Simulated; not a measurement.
# Se2O6Pb2, PBE: a self-consistent calculation at fixed positions

Program: an electronic-structure code (development build), plane waves with its own PAW datasets. The cell is strained, with displaced atoms. It was generated, and needn't be a real material.

## Input

Lengths are in Å, energies in eV and positions fractional. Keys for the starting density, mixing and convergence are left out.

```yaml
crystal:
  lattice:
    - [5.103938, 0.031788, 4.020662]
    - [0.00034, 5.2677, 0.041485]
    - [-1.706954, 0.031359, 3.991041]
  atoms:
    - { symbol: Se, position: [0.334595, 0.741268, 0.583311] }
    - { symbol: Se, position: [0.657901, 0.242656, 0.42394] }
    - { symbol: O, position: [0.822645, 0.034182, 0.308091] }
    - { symbol: O, position: [0.174665, 0.54843, 0.696133] }
    - { symbol: O, position: [0.183543, 0.980859, 0.721091] }
    - { symbol: O, position: [0.836059, 0.478673, 0.291493] }
    - { symbol: Pb, position: [0.184742, 0.250279, 0.170042] }
    - { symbol: Pb, position: [0.81281, 0.760651, 0.829707] }
    - { symbol: O, position: [0.623908, 0.235856, 0.829009] }
    - { symbol: O, position: [0.3824, 0.750283, 0.186816] }
kpoints:
  mp_grid: { grid: [3, 4, 4], shift: [0.5, 0.5, 0.0] }
magnetization:
  spin_polarized: false
scf:
  occupations: { method: fermi_dirac }
  lower_state_search: "off"
hamiltonian:
  pseudopotentials: { kind: paw }
  xc: pbe
basis:
  ecutwfc: 420
```

## Result

- Free energy: -38147.1381 eV per cell, -3814.7138 eV per atom (its zero depends on the PAW datasets)
- Energy extrapolated to zero smearing: -38147.1381 eV per cell
- Valence electrons: 96
- k-points at the start of the run: 24
- Spin: not polarised

Electrons near each atom are the smooth valence density's integral over a sphere (radii in Å: Se 1.40, O 0.95, Pb 1.40). The spheres may overlap, only waves up to 11 Å⁻¹ are summed, and the values aren't ionic charges.

| Atom | Electrons |
|---|---|
| Se 1 | 18.60 |
| Se 2 | 17.65 |
| O 3 | 6.03 |
| O 4 | 6.20 |
| O 5 | 5.89 |
| O 6 | 5.79 |
| Pb 7 | 11.81 |
| Pb 8 | 11.80 |
| O 9 | 5.72 |
| O 10 | 5.78 |

Long-wave Fourier components of the smooth valence density, as its integral over the cell times exp(-iG·r), in electrons:

| h k l | d, Å | Re | Im |
|---|---|---|---|
| 1 0 0 | 6.274 | -3.90 | -0.40 |
| 0 1 0 | 5.267 | 1.21 | 0.43 |
| 0 0 1 | 4.191 | -14.1 | 0.44 |
| 1 1 0 | 4.046 | 13.4 | 2.06 |
| 1 -1 0 | 4.022 | -14.7 | 1.49 |
| 1 0 1 | 3.998 | 15.0 | -0.24 |
| 0 1 1 | 3.300 | -19.3 | 0.67 |
| 0 1 -1 | 3.260 | 20.6 | -1.14 |
| 1 1 1 | 3.209 | -29.1 | -0.42 |
| 1 -1 1 | 3.161 | 28.5 | -1.33 |
| 2 0 0 | 3.137 | -30.6 | -0.03 |
| 1 0 -1 | 3.129 | 1.43 | 0.25 |
| 2 0 1 | 2.899 | 9.61 | -2.23 |
| 2 1 0 | 2.703 | -34.3 | -2.06 |

This state isn't known to be the ground state.
